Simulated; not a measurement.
# Tm4Si8Ru7, BLYP: a self-consistent calculation at fixed positions

Program: an electronic-structure code (development build), plane waves with its own PAW datasets. The cell is a crystal's, with a point defect. It was generated, and needn't be a real material.

## Input

Lengths are in Å, energies in eV and positions fractional. Keys for the starting density, mixing and convergence are left out.

```yaml
crystal:
  lattice:
    - [2.200629, 6.389346, 4.74341]
    - [6.383332, -2.151639, 4.867712]
    - [2.060221, 2.190712, -4.761952]
  atoms:
    - { symbol: Tm, position: [0.010036, 0.993332, 0.001448] }
    - { symbol: Tm, position: [0.98534, 0.511946, 0.495768] }
    - { symbol: Tm, position: [0.500993, 0.264184, 0.769519] }
    - { symbol: Tm, position: [0.490648, 0.751011, 0.203543] }
    - { symbol: Si, position: [0.178922, 0.09725, 0.553512] }
    - { symbol: Si, position: [0.183801, 0.633176, 0.068525] }
    - { symbol: Si, position: [0.713861, 0.33931, 0.261345] }
    - { symbol: Si, position: [0.68935, 0.853651, 0.76013] }
    - { symbol: Si, position: [0.312889, 0.149622, 0.189368] }
    - { symbol: Si, position: [0.311967, 0.671202, 0.726157] }
    - { symbol: Si, position: [0.814755, 0.393215, 0.993547] }
    - { symbol: Si, position: [0.818785, 0.895466, 0.436544] }
    - { symbol: Ru, position: [0.403414, 0.423759, 0.286916] }
    - { symbol: Ru, position: [0.363152, 0.960622, 0.829632] }
    - { symbol: Ru, position: [0.866923, 0.7008, 0.037455] }
    - { symbol: Ru, position: [0.100114, 0.322929, 0.954983] }
    - { symbol: Ru, position: [0.106087, 0.840832, 0.451609] }
    - { symbol: Ru, position: [0.60213, 0.069013, 0.156766] }
    - { symbol: Ru, position: [0.628121, 0.550392, 0.678457] }
kpoints:
  mp_grid: { grid: [3, 3, 4], shift: [0.0, 0.0, 0.5] }
magnetization:
  spin_polarized: false
scf:
  occupations: { method: fermi_dirac, width: 0.0142 }
  lower_state_search: "off"
hamiltonian:
  pseudopotentials: { kind: paw }
  xc: blyp
basis:
  ecutwfc: 420
```

## Result

- Free energy: -98107.5778 eV per cell, -5163.5567 eV per atom (its zero depends on the PAW datasets)
- Energy extrapolated to zero smearing: -98107.5467 eV per cell
- Valence electrons: 236
- k-points at the start of the run: 18
- Spin: not polarised

Electrons near each atom are the smooth valence density's integral over a sphere (radii in Å: Tm 1.40, Si 1.40, Ru 1.40). The spheres may overlap, only waves up to 11 Å⁻¹ are summed, and the values aren't ionic charges.

| Atom | Electrons |
|---|---|
| Tm 1 | 20.91 |
| Tm 2 | 20.88 |
| Tm 3 | 20.88 |
| Tm 4 | 20.90 |
| Si 5 | 3.71 |
| Si 6 | 3.75 |
| Si 7 | 3.92 |
| Si 8 | 3.77 |
| Si 9 | 4.27 |
| Si 10 | 3.65 |
| Si 11 | 3.99 |
| Si 12 | 3.83 |
| Ru 13 | 15.23 |
| Ru 14 | 15.59 |
| Ru 15 | 15.37 |
| Ru 16 | 15.35 |
| Ru 17 | 15.54 |
| Ru 18 | 15.40 |
| Ru 19 | 15.20 |

Long-wave Fourier components of the smooth valence density, as the integral over the cell of the density times exp(-iG·r), in electrons:

| h k l | d, Å | Re | Im |
|---|---|---|---|
| 1 0 0 | 7.760 | -9.50 | -7.24 |
| 0 1 0 | 7.442 | -3.03 | 11.5 |
| 1 1 0 | 6.568 | -8.49 | 1.81 |
| 0 0 1 | 5.344 | 27.2 | -4.91 |
| 0 1 -1 | 5.146 | 12.9 | -7.80 |
| 1 1 -1 | 4.769 | -13.3 | -1.09 |
| 1 -1 0 | 4.655 | 8.03 | -26.0 |
| 1 0 1 | 4.448 | -1.75 | 2.41 |
| 1 0 -1 | 4.356 | -3.83 | 3.88 |
| 2 1 0 | 4.032 | -15.8 | -12.4 |
| 1 -1 1 | 3.930 | 55.2 | 18.2 |
| 1 2 0 | 3.896 | 55.7 | 9.44 |
| 2 0 0 | 3.880 | 70.7 | -7.86 |
| 0 1 1 | 3.824 | 58.1 | -10.5 |

This state isn't known to be the ground state. Spin polarisation was switched off, and a magnetic state may lie much lower.
